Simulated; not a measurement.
# Ir6Mo2, PBE: a self-consistent calculation at fixed positions

Program: an electronic-structure code (development build), plane waves with its own PAW datasets. The cell is strained, with displaced atoms. It was generated, and needn't be a real material.

## Input

Lengths are in Å, energies in eV and positions fractional. Keys for the starting density, mixing and convergence are left out.

```yaml
crystal:
  lattice:
    - [2.773159, 4.672874, 0.016033]
    - [-2.780173, 4.676923, 0.115901]
    - [-0.07981, 0.060874, 4.429675]
  atoms:
    - { symbol: Ir, position: [0.85302, 0.83552, 0.242448] }
    - { symbol: Ir, position: [0.1656, 0.698402, 0.751454] }
    - { symbol: Ir, position: [0.330159, 0.858899, 0.26999] }
    - { symbol: Ir, position: [0.171618, 0.171251, 0.733966] }
    - { symbol: Ir, position: [0.839954, 0.330499, 0.259501] }
    - { symbol: Ir, position: [0.661694, 0.168978, 0.764811] }
    - { symbol: Mo, position: [0.373112, 0.277196, 0.244557] }
    - { symbol: Mo, position: [0.639255, 0.68432, 0.747935] }
kpoints:
  mp_grid: { grid: [4, 4, 4], shift: [0.5, 0.0, 0.5] }
magnetization:
  spin_polarized: false
scf:
  occupations: { method: fermi_dirac }
  lower_state_search: "off"
hamiltonian:
  pseudopotentials: { kind: paw }
  xc: pbe
basis:
  ecutwfc: 420
```

## Result

- Free energy: -81524.9390 eV per cell, -10190.6174 eV per atom (its zero depends on the PAW datasets)
- Energy extrapolated to zero smearing: -81524.8487 eV per cell
- Valence electrons: 130
- k-points at the start of the run: 32
- Spin: not polarised

Electrons near each atom are the smooth valence density's integral over a sphere (radii in Å: Ir 1.40, Mo 1.40). The spheres may overlap, only waves up to 11 Å⁻¹ are summed, and the values aren't ionic charges.

| Atom | Electrons |
|---|---|
| Ir 1 | 16.29 |
| Ir 2 | 16.27 |
| Ir 3 | 16.46 |
| Ir 4 | 16.38 |
| Ir 5 | 16.24 |
| Ir 6 | 16.34 |
| Mo 7 | 13.09 |
| Mo 8 | 12.92 |

Long-wave Fourier components of the smooth valence density, as its integral over the cell times exp(-iG·r), in electrons:

| h k l | d, Å | Re | Im |
|---|---|---|---|
| 0 1 0 | 4.774 | 11.5 | -1.39 |
| 1 0 0 | 4.771 | 0.50 | -1.15 |
| 1 1 0 | 4.673 | 3.26 | -2.04 |
| 0 0 1 | 4.426 | -1.56 | 0.03 |
| 0 1 1 | 3.321 | 0.36 | -2.41 |
| 1 0 -1 | 3.272 | -6.04 | 4.24 |
| 1 1 1 | 3.259 | -3.60 | 6.95 |
| 1 0 1 | 3.218 | 4.98 | 0.71 |
| 0 1 -1 | 3.175 | -1.08 | 1.81 |
| 1 1 -1 | 3.170 | 3.61 | 1.95 |
| 1 -1 0 | 2.775 | -5.42 | -6.48 |
| 1 2 0 | 2.718 | -4.43 | 5.71 |
| 2 1 0 | 2.716 | -4.16 | 2.13 |
| 1 -1 -1 | 2.390 | 5.07 | -0.91 |

This state isn't known to be the ground state.
